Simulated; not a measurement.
# MnCo, PBE with spin-orbit coupling: a self-consistent calculation at fixed positions

Program: an electronic-structure code (development build), plane waves with its own PAW datasets. The cell is a known structure type with other elements put in, at an estimated volume. It was generated, and needn't be a real material.

## Input

Lengths are in Å, energies in eV and positions fractional. Keys for the starting density, mixing and convergence are left out.

```yaml
crystal:
  lattice:
    - [2.99242126, 0.0, 0.0]
    - [0.0, 2.99242126, 0.0]
    - [0.0, 0.0, 2.99242126]
  atoms:
    - { symbol: Mn, position: [0.0, 0.0, 0.0], spin: 3.62, spin_axis: [0.0, 0.0, 1.0] }
    - { symbol: Co, position: [0.5, 0.5, 0.5], spin: 2.41, spin_axis: [0.41319, 0.0, 0.91064] }
kpoints:
  mp_grid: { grid: [6, 6, 6], shift: [0.0, 0.0, 0.0] }
magnetization:
  noncollinear: true
  spin_orbit: true
scf:
  occupations: { method: fermi_dirac }
hamiltonian:
  pseudopotentials: { kind: paw_fr }
  xc: pbe
basis:
  ecutwfc: 420
```

## Result

The moments were held by a constraint that the input above leaves out: spin_locking {"lock_directions": true}.

- Free energy: -9025.1921 eV per cell, -4512.5960 eV per atom (its zero depends on the PAW datasets)
- Energy extrapolated to zero smearing: -9025.1605 eV per cell
- Valence electrons: 32
- k-points at the start of the run: 80
- Spin: spinor wavefunctions
- Total spin moment of the cell: about (0.5, 0.0, 4.1) μB

Electrons near each atom are the smooth valence density's integral over a sphere (radii in Å: Mn 1.40, Co 1.39). The spheres may overlap, only waves up to 11 Å⁻¹ are summed, and the values aren't ionic charges. The spin moments are the program's own, under a smooth weight round each atom that overlaps its neighbours', so an atom can show some of a neighbour's spin and they needn't add up to the total.

| Atom | Electrons | Spin moment (x, y, z), μB |
|---|---|---|
| Mn 1 | 14.48 | 0.00, 0.00, 2.87 |
| Co 2 | 16.66 | 0.47, 0.00, 1.10 |

Long-wave Fourier components of the smooth valence density, as its integral over the cell times exp(-iG·r), in electrons:

| h k l | d, Å | Re | Im |
|---|---|---|---|
| 0 0 1 | 2.992 | -2.21 | 0.00 |
| 0 1 0 | 2.992 | -2.21 | 0.00 |
| 1 0 0 | 2.992 | -2.21 | 0.00 |
| 0 1 1 | 2.116 | 17.9 | 0.00 |
| 0 1 -1 | 2.116 | 17.9 | 0.00 |
| 1 0 1 | 2.116 | 17.9 | 0.00 |
| 1 0 -1 | 2.116 | 17.9 | 0.00 |
| 1 1 0 | 2.116 | 17.9 | 0.00 |
| 1 -1 0 | 2.116 | 17.9 | 0.00 |
| 1 1 1 | 1.728 | -1.95 | 0.00 |
| 1 1 -1 | 1.728 | -1.95 | 0.00 |
| 1 -1 1 | 1.728 | -1.95 | 0.00 |
| 1 -1 -1 | 1.728 | -1.95 | 0.00 |
| 0 0 2 | 1.496 | 12.3 | 0.00 |
